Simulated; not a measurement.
# TlAlF4, PBE with spin-orbit coupling: a self-consistent calculation at fixed positions

Program: an electronic-structure code (development build), plane waves with its own PAW datasets. The cell matches entry 1000198 of the Crystallography Open Database, at 1.035 times its volume per atom.

## Input

Lengths are in Å, energies in eV and positions fractional. Keys for the starting density, mixing and convergence are left out.

```yaml
crystal:
  lattice:
    - [3.657793, 0.0, 0.0]
    - [0.0, 3.657793, 0.0]
    - [0.0, 0.0, 6.439577]
  atoms:
    - { symbol: Tl, position: [0.0, 0.0, 0.0] }
    - { symbol: Al, position: [0.5, 0.5, 0.5] }
    - { symbol: F, position: [0.5, 0.0, 0.5] }
    - { symbol: F, position: [0.0, 0.5, 0.5] }
    - { symbol: F, position: [0.5, 0.5, 0.21] }
    - { symbol: F, position: [0.5, 0.5, 0.79] }
kpoints:
  mp_grid: { grid: [5, 5, 3], shift: [0.5, 0.5, 0.5] }
magnetization:
  noncollinear: true
  spin_orbit: true
scf:
  occupations: { method: fermi_dirac, width: 0.0503 }
hamiltonian:
  pseudopotentials: { kind: paw_fr }
  xc: pbe
basis:
  ecutwfc: 420
```

## Result

- Free energy: -15257.4100 eV per cell, -2542.9017 eV per atom (its zero depends on the PAW datasets)
- Energy extrapolated to zero smearing: -15257.4100 eV per cell
- Valence electrons: 44
- k-points at the start of the run: 12
- Spin: spinor wavefunctions, with every site's spin moment under 0.01 μB

Electrons near each atom are the smooth valence density's integral over a sphere (radii in Å: Tl 1.40, Al 1.40, F 0.96). The spheres may overlap, only waves up to 11 Å⁻¹ are summed, and the values aren't ionic charges.

| Atom | Electrons |
|---|---|
| Tl 1 | 11.10 |
| Al 2 | 4.10 |
| F 3 | 6.81 |
| F 4 | 6.81 |
| F 5 | 6.72 |
| F 6 | 6.72 |

Long-wave Fourier components of the smooth valence density, as its integral over the cell times exp(-iG·r), in electrons:

| h k l | d, Å | Re | Im |
|---|---|---|---|
| 0 0 1 | 6.440 | -0.92 | 0.00 |
| 0 1 0 | 3.658 | -4.53 | 0.00 |
| 1 0 0 | 3.658 | -4.53 | 0.00 |
| 0 0 2 | 3.220 | 9.25 | 0.00 |
| 0 1 1 | 3.180 | 4.97 | 0.00 |
| 0 1 -1 | 3.180 | 4.97 | 0.00 |
| 1 0 1 | 3.180 | 4.97 | 0.00 |
| 1 0 -1 | 3.180 | 4.97 | 0.00 |
| 1 1 0 | 2.587 | 5.97 | 0.00 |
| 1 -1 0 | 2.587 | 5.97 | 0.00 |
| 0 1 2 | 2.417 | 13.7 | 0.00 |
| 0 1 -2 | 2.417 | 13.7 | 0.00 |
| 1 0 2 | 2.417 | 13.7 | 0.00 |
| 1 0 -2 | 2.417 | 13.7 | 0.00 |

This state isn't known to be the ground state.
